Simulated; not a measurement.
# YP, HSE06: a self-consistent calculation at fixed positions

Program: an electronic-structure code (development build), plane waves with its own PAW datasets. The cell is a known structure type with other elements put in, at an estimated volume. It was generated, and needn't be a real material.

## Input

Lengths are in Å, energies in eV and positions fractional. Keys for the starting density, mixing and convergence are left out.

```yaml
crystal:
  lattice:
    - [0.0, 2.856968, 2.856968]
    - [2.856968, 0.0, 2.856968]
    - [2.856968, 2.856968, 0.0]
  atoms:
    - { symbol: "Y", position: [0.0, 0.0, 0.0] }
    - { symbol: P, position: [0.5, 0.5, 0.5] }
kpoints:
  mp_grid: { grid: [3, 3, 3], shift: [0, 0, 0] }
magnetization:
  spin_polarized: false
scf:
  occupations: { method: fermi_dirac }
hamiltonian:
  pseudopotentials: { kind: paw }
  xc: hse06
basis:
  ecutwfc: 420
```

## Result

The hybrid ran on the mesh above. Its free energy and density were then corrected to a 6×6×6 mesh, by adding the change that a PBE run showed between the two meshes.

- Free energy: -4610.8372 eV per cell, -2305.4186 eV per atom (its zero depends on the PAW datasets)
- Valence electrons: 16
- k-points at the start of the run: 4
- Spin: not polarised

Electrons near each atom are the smooth valence density's integral over a sphere (radii in Å: Y 1.40, P 1.39). The spheres may overlap, only waves up to 11 Å⁻¹ are summed, and the values aren't ionic charges.

| Atom | Electrons |
|---|---|
| Y 1 | 8.78 |
| P 2 | 4.65 |

Long-wave Fourier components of the smooth valence density, as the integral over the cell of the density times exp(-iG·r), in electrons:

| h k l | d, Å | Re | Im |
|---|---|---|---|
| 0 1 0 | 3.299 | 3.49 | 0.00 |
| 1 0 0 | 3.299 | 3.49 | 0.00 |
| 1 1 1 | 3.299 | 3.49 | 0.00 |
| 0 0 1 | 3.299 | 3.49 | 0.00 |
| 0 1 1 | 2.857 | 6.55 | 0.00 |
| 1 0 1 | 2.857 | 6.55 | 0.00 |
| 1 1 0 | 2.857 | 6.55 | 0.00 |
| 1 1 2 | 2.020 | 3.19 | 0.00 |
| 1 -1 0 | 2.020 | 3.19 | 0.00 |
| 0 1 -1 | 2.020 | 3.19 | 0.00 |
| 1 0 -1 | 2.020 | 3.19 | 0.00 |
| 1 2 1 | 2.020 | 3.19 | 0.00 |
| 2 1 1 | 2.020 | 3.19 | 0.00 |
| 0 1 2 | 1.723 | 2.11 | 0.00 |

This state isn't known to be the ground state.
